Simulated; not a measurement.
# Pt4Hg2Se6, r2SCAN +U: a self-consistent calculation at fixed positions

Program: an electronic-structure code (development build), plane waves with its own PAW datasets. The cell is strained, with displaced atoms. It was generated, and needn't be a real material.

## Input

Lengths are in Å, energies in eV and positions fractional. Keys for the starting density, mixing and convergence are left out.

```yaml
crystal:
  lattice:
    - [7.495842, 0.012054, -0.030296]
    - [0.012054, 7.449818, -0.003192]
    - [-0.021834, -0.0023, 5.371663]
  atoms:
    - { symbol: Pt, position: [0.979239, 0.013068, 0.023572] }
    - { symbol: Pt, position: [0.50537, 0.999507, 0.982577] }
    - { symbol: Pt, position: [0.024526, 0.495292, 0.022866] }
    - { symbol: Pt, position: [0.486054, 0.490317, 0.997272] }
    - { symbol: Hg, position: [0.330537, 0.649698, 0.329771] }
    - { symbol: Hg, position: [0.682075, 0.328796, 0.681691] }
    - { symbol: Se, position: [0.819358, 0.193011, 0.236865] }
    - { symbol: Se, position: [0.820197, 0.640768, 0.265523] }
    - { symbol: Se, position: [0.362228, 0.155981, 0.247038] }
    - { symbol: Se, position: [0.202832, 0.809691, 0.740869] }
    - { symbol: Se, position: [0.651271, 0.829977, 0.78043] }
    - { symbol: Se, position: [0.185223, 0.39308, 0.763307] }
kpoints:
  mp_grid: { grid: [3, 3, 4], shift: [0.0, 0.0, 0.0] }
magnetization:
  spin_polarized: false
scf:
  occupations: { method: fermi_dirac, width: 0.0748 }
  lower_state_search: "off"
hamiltonian:
  pseudopotentials: { kind: paw }
  xc: r2scan
  hubbard:
    projectors: all-electron-ortho-atomic
    sites: [{ species: Hg, l: d, u_eff: 4.6 }]
basis:
  ecutwfc: 500
```

## Result

- Free energy: -110662.9528 eV per cell, -9221.9127 eV per atom (its zero depends on the PAW datasets)
- Energy extrapolated to zero smearing: -110662.8830 eV per cell
- Valence electrons: 208
- k-points at the start of the run: 19
- Spin: not polarised

Electrons near each atom are the smooth valence density's integral over a sphere (radii in Å: Pt 1.40, Hg 1.40, Se 1.40). The spheres may overlap, only waves up to 11 Å⁻¹ are summed, and the values aren't ionic charges.

| Atom | Electrons |
|---|---|
| Pt 1 | 16.98 |
| Pt 2 | 17.65 |
| Pt 3 | 17.47 |
| Pt 4 | 16.90 |
| Hg 5 | 18.64 |
| Hg 6 | 18.56 |
| Se 7 | 15.22 |
| Se 8 | 14.97 |
| Se 9 | 15.21 |
| Se 10 | 14.80 |
| Se 11 | 15.59 |
| Se 12 | 15.63 |

Eigenvalues of the Hubbard occupation matrices (for one spin):

- Hg 5 5d: 0.98 1.00 1.00 1.00 1.00
- Hg 6 5d: 0.99 1.00 1.00 1.00 1.00

Long-wave Fourier components of the smooth valence density, as the integral over the cell of the density times exp(-iG·r), in electrons:

| h k l | d, Å | Re | Im |
|---|---|---|---|
| 1 0 0 | 7.496 | -12.2 | -0.79 |
| 0 1 0 | 7.450 | -14.5 | -1.24 |
| 0 0 1 | 5.372 | 48.2 | -2.21 |
| 1 1 0 | 5.293 | 8.07 | 7.21 |
| 1 -1 0 | 5.275 | -18.5 | 9.90 |
| 1 0 -1 | 4.383 | 2.06 | 7.09 |
| 0 1 -1 | 4.359 | 13.4 | -3.83 |
| 0 1 1 | 4.355 | 4.10 | -4.36 |
| 1 0 1 | 4.349 | 6.74 | -5.15 |
| 1 1 -1 | 3.782 | -11.8 | 3.88 |
| 1 -1 -1 | 3.773 | 13.3 | 14.8 |
| 1 1 1 | 3.758 | -18.1 | 5.20 |
| 1 -1 1 | 3.754 | 0.94 | 4.38 |
| 2 0 0 | 3.748 | -7.21 | 5.84 |

This state isn't known to be the ground state.
